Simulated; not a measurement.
# O6Cr2, PBE: a self-consistent calculation at fixed positions

Program: an electronic-structure code (development build), plane waves with its own PAW datasets. The cell is strained, with displaced atoms. It was generated, and needn't be a real material.

## Input

Lengths are in Å, energies in eV and positions fractional. Keys for the starting density, mixing and convergence are left out.

```yaml
crystal:
  lattice:
    - [2.38769288, 4.23334052, 0.0191127]
    - [2.35317821, -4.21402408, -0.03813587]
    - [0.0228127, -0.03842217, -5.70478092]
  atoms:
    - { symbol: O, position: [0.12419886, 0.47346273, 0.74064721] }
    - { symbol: O, position: [0.48132227, 0.14879236, 0.23240608] }
    - { symbol: Cr, position: [0.88611931, 0.06721367, 0.7619006] }
    - { symbol: Cr, position: [0.10623617, 0.92549743, 0.25784375] }
    - { symbol: O, position: [0.88989219, 0.88133696, 0.9895443] }
    - { symbol: O, position: [0.8734932, 0.88049601, 0.49060986] }
    - { symbol: O, position: [0.63094289, 0.1981508, 0.77148193] }
    - { symbol: O, position: [0.21455284, 0.64137872, 0.24484708] }
kpoints:
  mp_grid: { grid: [4, 5, 3], shift: [0.0, 0.0, 0.0] }
magnetization:
  spin_polarized: false
scf:
  occupations: { method: fermi_dirac }
  lower_state_search: "off"
hamiltonian:
  pseudopotentials: { kind: paw }
  xc: pbe
basis:
  ecutwfc: 420
```

## Result

- Free energy: -10153.8339 eV per cell, -1269.2292 eV per atom (its zero depends on the PAW datasets)
- Energy extrapolated to zero smearing: -10153.7953 eV per cell
- Valence electrons: 64
- k-points at the start of the run: 31
- Spin: not polarised

Electrons near each atom are the smooth valence density's integral over a sphere (radii in Å: O 0.95, Cr 1.40). The spheres may overlap, only waves up to 11 Å⁻¹ are summed, and the values aren't ionic charges.

| Atom | Electrons |
|---|---|
| O 1 | 5.52 |
| O 2 | 5.65 |
| Cr 3 | 16.41 |
| Cr 4 | 16.18 |
| O 5 | 5.88 |
| O 6 | 5.76 |
| O 7 | 5.55 |
| O 8 | 5.50 |

Long-wave Fourier components of the smooth valence density, as its integral over the cell times exp(-iG·r), in electrons:

| h k l | d, Å | Re | Im |
|---|---|---|---|
| 0 0 1 | 5.704 | 1.50 | 0.01 |
| 1 -1 0 | 4.223 | 4.48 | -0.13 |
| 1 0 0 | 4.149 | 20.3 | 1.88 |
| 0 1 0 | 4.120 | 23.2 | 1.58 |
| 1 -1 -1 | 3.417 | 21.0 | 0.24 |
| 1 -1 1 | 3.372 | -22.3 | -0.66 |
| 0 1 1 | 3.361 | 14.5 | -4.10 |
| 1 0 1 | 3.356 | -18.3 | 4.32 |
| 1 0 -1 | 3.354 | 17.0 | -2.65 |
| 0 1 -1 | 3.318 | -12.5 | 1.35 |
| 0 0 2 | 2.852 | -25.7 | 2.75 |
| 2 -1 0 | 2.430 | 7.66 | 14.1 |
| 1 -2 0 | 2.412 | 11.9 | -13.8 |
| 1 -1 -2 | 2.379 | 11.5 | -1.73 |

This state isn't known to be the ground state.
